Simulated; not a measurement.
# N3BiCa3Rb2O6, a composed functional: a self-consistent calculation at fixed positions

Program: an electronic-structure code (development build), plane waves with its own PAW datasets. The cell is a stack of two films. It was generated, and needn't be a real material.

## Input

Lengths are in Å, energies in eV and positions fractional. Keys for the starting density, mixing and convergence are left out.

```yaml
crystal:
  lattice:
    - [4.958998, 0.003267, 0.002759]
    - [0.003142, 4.779281, 0.002491]
    - [0.006073, 0.005701, 10.933827]
  atoms:
    - { symbol: "N", position: [0.170169, 0.087149, 0.333917] }
    - { symbol: Bi, position: [0.665368, 0.56649, 0.109329] }
    - { symbol: Ca, position: [0.181775, 0.066409, 0.108938] }
    - { symbol: Ca, position: [0.677457, 0.079652, 0.329469] }
    - { symbol: Ca, position: [0.169929, 0.559037, 0.328504] }
    - { symbol: Rb, position: [0.921419, 0.563182, 0.84117] }
    - { symbol: Rb, position: [0.428693, 0.354852, 0.584368] }
    - { symbol: O, position: [0.424306, 0.209749, 0.84351] }
    - { symbol: O, position: [0.911149, 0.715581, 0.573212] }
    - { symbol: O, position: [0.427202, 0.818972, 0.945026] }
    - { symbol: O, position: [0.434269, 0.81084, 0.738801] }
    - { symbol: O, position: [0.929961, 0.106159, 0.677061] }
    - { symbol: O, position: [0.942733, 0.089927, 0.481901] }
    - { symbol: "N", position: [0.446221, 0.964055, 0.838224] }
    - { symbol: "N", position: [0.931009, 0.973585, 0.57962] }
kpoints:
  mp_grid: { grid: [4, 4, 2], shift: [0.0, 0.5, 0.0] }
magnetization:
  spin_polarized: false
scf:
  occupations: { method: fermi_dirac, width: 0.0271 }
  lower_state_search: "off"
hamiltonian:
  pseudopotentials: { kind: paw }
  xc: { exchange: b88, correlation: pbe }
basis:
  ecutwfc: 420
```

## Result

- Free energy: -29026.4699 eV per cell, -1935.0980 eV per atom (its zero depends on the PAW datasets)
- Energy extrapolated to zero smearing: -29026.4692 eV per cell
- Valence electrons: 114
- k-points at the start of the run: 16
- Spin: not polarised

Electrons near each atom are the smooth valence density's integral over a sphere (radii in Å: N 1.02, Bi 1.40, Ca 1.40, Rb 1.40, O 0.95). The spheres may overlap, only waves up to 11 Å⁻¹ are summed, and the values aren't ionic charges.

| Atom | Electrons |
|---|---|
| N 1 | 4.72 |
| Bi 2 | 12.99 |
| Ca 3 | 8.47 |
| Ca 4 | 8.67 |
| Ca 5 | 8.60 |
| Rb 6 | 7.51 |
| Rb 7 | 7.50 |
| O 8 | 6.14 |
| O 9 | 6.05 |
| O 10 | 5.83 |
| O 11 | 5.87 |
| O 12 | 6.05 |
| O 13 | 6.19 |
| N 14 | 6.57 |
| N 15 | 7.10 |

Long-wave Fourier components of the smooth valence density, as its integral over the cell times exp(-iG·r), in electrons:

| h k l | d, Å | Re | Im |
|---|---|---|---|
| 0 0 1 | 10.934 | -2.78 | 1.65 |
| 0 0 2 | 5.467 | -4.57 | -1.71 |
| 1 0 0 | 4.959 | -0.56 | -0.03 |
| 0 1 0 | 4.779 | 10.9 | 1.04 |
| 1 0 1 | 4.518 | -18.7 | -7.61 |
| 1 0 -1 | 4.514 | -18.0 | 1.90 |
| 0 1 1 | 4.381 | -12.5 | 13.0 |
| 0 1 -1 | 4.378 | -3.79 | 4.90 |
| 1 0 2 | 3.675 | 14.5 | -0.80 |
| 1 0 -2 | 3.671 | -5.57 | 9.93 |
| 0 0 3 | 3.645 | -0.90 | -0.94 |
| 0 1 2 | 3.600 | 1.39 | 6.65 |
| 0 1 -2 | 3.596 | -3.25 | -3.20 |
| 1 1 0 | 3.443 | -0.60 | -6.92 |

This state isn't known to be the ground state.
